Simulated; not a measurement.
# Tl2S4Cr2Co2N4C2, PBE: a self-consistent calculation at fixed positions

Program: an electronic-structure code (development build), plane waves with its own PAW datasets. The cell is a stack of two films. It was generated, and needn't be a real material.

## Input

Lengths are in Å, energies in eV and positions fractional. Keys for the starting density, mixing and convergence are left out.

```yaml
crystal:
  lattice:
    - [3.407914, -0.005088, -0.002489]
    - [0.013385, -9.071529, 0.003011]
    - [-0.006099, -0.002805, 8.454213]
  atoms:
    - { symbol: Tl, position: [0.235627, 0.772632, 0.148602] }
    - { symbol: Tl, position: [0.721102, 0.933329, 0.463776] }
    - { symbol: S, position: [0.767234, 0.067606, 0.116739] }
    - { symbol: S, position: [0.224035, 0.254358, 0.435571] }
    - { symbol: Cr, position: [0.75279, 0.316959, 0.25543] }
    - { symbol: Cr, position: [0.268172, 0.501891, 0.572481] }
    - { symbol: S, position: [0.200056, 0.38343, 0.07025] }
    - { symbol: S, position: [0.703406, 0.576422, 0.382206] }
    - { symbol: Co, position: [0.524509, 0.988084, 0.810448] }
    - { symbol: Co, position: [0.466901, 0.481211, 0.828053] }
    - { symbol: "N", position: [0.999327, 0.862047, 0.705664] }
    - { symbol: "N", position: [0.002202, 0.373307, 0.922974] }
    - { symbol: "N", position: [0.009275, 0.60168, 0.714889] }
    - { symbol: "N", position: [0.990604, 0.105003, 0.933916] }
    - { symbol: C, position: [0.970627, 0.726417, 0.722037] }
    - { symbol: C, position: [0.005521, 0.24517, 0.938219] }
kpoints:
  mp_grid: { grid: [5, 2, 2], shift: [0.5, 0.0, 0.0] }
magnetization:
  spin_polarized: false
scf:
  occupations: { method: fermi_dirac }
  lower_state_search: "off"
hamiltonian:
  pseudopotentials: { kind: paw }
  xc: pbe
basis:
  ecutwfc: 420
```

## Result

- Free energy: -45528.8096 eV per cell, -2845.5506 eV per atom (its zero depends on the PAW datasets)
- Energy extrapolated to zero smearing: -45528.5428 eV per cell
- Valence electrons: 140
- k-points at the start of the run: 12
- Spin: not polarised

Electrons near each atom are the smooth valence density's integral over a sphere (radii in Å: Tl 1.40, S 1.32, Cr 1.40, Co 1.39, N 1.02, C 1.06). The spheres may overlap, only waves up to 11 Å⁻¹ are summed, and the values aren't ionic charges.

| Atom | Electrons |
|---|---|
| Tl 1 | 11.17 |
| Tl 2 | 11.23 |
| S 3 | 5.53 |
| S 4 | 5.32 |
| Cr 5 | 13.50 |
| Cr 6 | 13.91 |
| S 7 | 7.02 |
| S 8 | 5.31 |
| Co 9 | 16.20 |
| Co 10 | 16.72 |
| N 11 | 5.27 |
| N 12 | 6.13 |
| N 13 | 5.72 |
| N 14 | 5.37 |
| C 15 | 5.55 |
| C 16 | 5.59 |

Long-wave Fourier components of the smooth valence density, as its integral over the cell times exp(-iG·r), in electrons:

| h k l | d, Å | Re | Im |
|---|---|---|---|
| 0 1 0 | 9.072 | -10.8 | -4.72 |
| 0 0 1 | 8.454 | 5.68 | 16.5 |
| 0 1 1 | 6.187 | -4.67 | -13.0 |
| 0 1 -1 | 6.183 | 15.0 | -7.55 |
| 0 2 0 | 4.536 | 26.9 | 20.7 |
| 0 0 2 | 4.227 | -14.2 | 12.4 |
| 0 2 1 | 3.998 | -0.98 | 38.6 |
| 0 2 -1 | 3.996 | -10.9 | -37.6 |
| 0 1 2 | 3.833 | 17.0 | -1.31 |
| 0 1 -2 | 3.831 | -12.9 | -9.83 |
| 1 0 0 | 3.408 | -7.51 | -0.41 |
| 1 1 0 | 3.193 | 7.35 | 17.4 |
| 1 -1 0 | 3.187 | -8.19 | 19.3 |
| 1 0 -1 | 3.162 | -12.1 | 7.97 |

This state isn't known to be the ground state.
